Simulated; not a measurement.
# I4Y4Sb4, PBE: a self-consistent calculation at fixed positions

Program: an electronic-structure code (development build), plane waves with its own PAW datasets. The cell is a known structure type with other elements put in, then strained and with its atoms displaced. It was generated, and needn't be a real material.

## Input

Lengths are in Å, energies in eV and positions fractional. Keys for the starting density, mixing and convergence are left out.

```yaml
crystal:
  lattice:
    - [8.681659, -0.006491, -0.020363]
    - [-0.003878, 5.212794, 0.012822]
    - [-0.021202, 0.022347, 9.059112]
  atoms:
    - { symbol: I, position: [0.805284, 0.682746, 0.423287] }
    - { symbol: I, position: [0.668865, 0.2491, 0.898382] }
    - { symbol: I, position: [0.349664, 0.803668, 0.127275] }
    - { symbol: I, position: [0.169775, 0.213195, 0.62846] }
    - { symbol: "Y", position: [0.506958, 0.732317, 0.651843] }
    - { symbol: "Y", position: [0.013957, 0.209958, 0.15548] }
    - { symbol: "Y", position: [0.977114, 0.834407, 0.789925] }
    - { symbol: "Y", position: [0.569886, 0.261993, 0.295762] }
    - { symbol: Sb, position: [0.73507, 0.74324, 0.101212] }
    - { symbol: Sb, position: [0.788396, 0.23653, 0.62405] }
    - { symbol: Sb, position: [0.181672, 0.631107, 0.418953] }
    - { symbol: Sb, position: [0.35376, 0.246228, 0.86168] }
kpoints:
  mp_grid: { grid: [2, 4, 2], shift: [0.0, 0.0, 0.0] }
magnetization:
  spin_polarized: false
scf:
  occupations: { method: fermi_dirac }
  lower_state_search: "off"
hamiltonian:
  pseudopotentials: { kind: paw }
  xc: pbe
basis:
  ecutwfc: 420
```

## Result

- Free energy: -71382.3411 eV per cell, -5948.5284 eV per atom (its zero depends on the PAW datasets)
- Energy extrapolated to zero smearing: -71382.1720 eV per cell
- Valence electrons: 172
- k-points at the start of the run: 12
- Spin: not polarised

Electrons near each atom are the smooth valence density's integral over a sphere (radii in Å: I 1.40, Y 1.40, Sb 1.40). The spheres may overlap, only waves up to 11 Å⁻¹ are summed, and the values aren't ionic charges.

| Atom | Electrons |
|---|---|
| I 1 | 15.10 |
| I 2 | 15.17 |
| I 3 | 15.06 |
| I 4 | 15.20 |
| Y 5 | 8.67 |
| Y 6 | 8.63 |
| Y 7 | 8.76 |
| Y 8 | 8.68 |
| Sb 9 | 13.06 |
| Sb 10 | 13.19 |
| Sb 11 | 13.01 |
| Sb 12 | 13.16 |

Long-wave Fourier components of the smooth valence density, as its integral over the cell times exp(-iG·r), in electrons:

| h k l | d, Å | Re | Im |
|---|---|---|---|
| 0 0 1 | 9.059 | -3.64 | 7.52 |
| 1 0 0 | 8.682 | -3.80 | 10.8 |
| 1 0 -1 | 6.283 | -21.7 | 1.71 |
| 1 0 1 | 6.253 | -17.9 | 2.96 |
| 0 1 0 | 5.213 | -0.69 | -5.65 |
| 0 0 2 | 4.529 | 0.21 | -10.6 |
| 0 1 1 | 4.528 | 48.8 | 3.16 |
| 0 1 -1 | 4.508 | -19.9 | -14.2 |
| 1 -1 0 | 4.472 | 2.29 | -5.85 |
| 1 1 0 | 4.466 | -0.53 | -1.43 |
| 2 0 0 | 4.341 | -33.6 | -1.12 |
| 1 0 -2 | 4.024 | 7.82 | 12.1 |
| 1 -1 -1 | 4.021 | -3.46 | -16.2 |
| 1 1 1 | 4.009 | -0.23 | 4.08 |

This state isn't known to be the ground state.
